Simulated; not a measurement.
# Cu4Si4Dy4, PBE: a self-consistent calculation at fixed positions

Program: an electronic-structure code (development build), plane waves with its own PAW datasets. The cell is a slab in vacuum. It was generated, and needn't be a real material.

## Input

Lengths are in Å, energies in eV and positions fractional. Keys for the starting density, mixing and convergence are left out.

```yaml
crystal:
  lattice:
    - [4.152993, 0.0, 0.0]
    - [-0.139632, -7.409648, 0.0]
    - [0.0, 0.0, 14.476059]
  atoms:
    - { symbol: Cu, position: [0.73129, 0.265487, 0.209635] }
    - { symbol: Cu, position: [0.221644, 0.300923, 0.470648] }
    - { symbol: Cu, position: [0.765621, 0.74158, 0.047085] }
    - { symbol: Cu, position: [0.261479, 0.80313, 0.286459] }
    - { symbol: Si, position: [0.740764, 0.769545, 0.208882] }
    - { symbol: Si, position: [0.280946, 0.794308, 0.472926] }
    - { symbol: Si, position: [0.728316, 0.237629, 0.028894] }
    - { symbol: Si, position: [0.234698, 0.271113, 0.295711] }
    - { symbol: Dy, position: [0.222729, 0.018324, 0.119577] }
    - { symbol: Dy, position: [0.710489, 0.04226, 0.379984] }
    - { symbol: Dy, position: [0.200226, 0.497594, 0.124098] }
    - { symbol: Dy, position: [0.733231, 0.548307, 0.389042] }
kpoints:
  mp_grid: { grid: [4, 3, 1], shift: [0.5, 0.0, 0.0] }
magnetization:
  spin_polarized: false
scf:
  occupations: { method: fermi_dirac }
  lower_state_search: "off"
hamiltonian:
  pseudopotentials: { kind: paw }
  xc: pbe
basis:
  ecutwfc: 420
```

## Result

- Free energy: -71450.8215 eV per cell, -5954.2351 eV per atom (its zero depends on the PAW datasets)
- Energy extrapolated to zero smearing: -71449.2384 eV per cell
- Valence electrons: 172
- k-points at the start of the run: 6
- Spin: not polarised

Electrons near each atom are the smooth valence density's integral over a sphere (radii in Å: Cu 1.40, Si 1.40, Dy 1.40). The spheres may overlap, only waves up to 11 Å⁻¹ are summed, and the values aren't ionic charges.

| Atom | Electrons |
|---|---|
| Cu 1 | 18.66 |
| Cu 2 | 18.23 |
| Cu 3 | 18.33 |
| Cu 4 | 18.65 |
| Si 5 | 3.42 |
| Si 6 | 2.99 |
| Si 7 | 3.00 |
| Si 8 | 3.36 |
| Dy 9 | 17.90 |
| Dy 10 | 17.91 |
| Dy 11 | 17.87 |
| Dy 12 | 17.86 |

Long-wave Fourier components of the smooth valence density, as the integral over the cell of the density times exp(-iG·r), in electrons:

| h k l | d, Å | Re | Im |
|---|---|---|---|
| 0 0 1 | 14.476 | -1.21 | -107 |
| 0 1 0 | 7.410 | -1.23 | -1.85 |
| 0 0 2 | 7.238 | 5.90 | -4.52 |
| 0 1 1 | 6.596 | 3.11 | 15.2 |
| 0 1 -1 | 6.596 | 3.28 | 21.8 |
| 0 1 2 | 5.178 | -11.1 | 1.94 |
| 0 1 -2 | 5.178 | -7.57 | -2.49 |
| 0 0 3 | 4.825 | -7.68 | -46.6 |
| 1 0 0 | 4.152 | 2.74 | 0.53 |
| 0 1 3 | 4.043 | 14.1 | 45.2 |
| 0 1 -3 | 4.043 | 7.26 | 32.3 |
| 1 0 1 | 3.991 | 8.67 | 1.42 |
| 1 0 -1 | 3.991 | 6.55 | 0.26 |
| 0 2 0 | 3.705 | -10.1 | 3.73 |

This state isn't known to be the ground state. Spin polarisation was switched off, and a magnetic state may lie much lower.
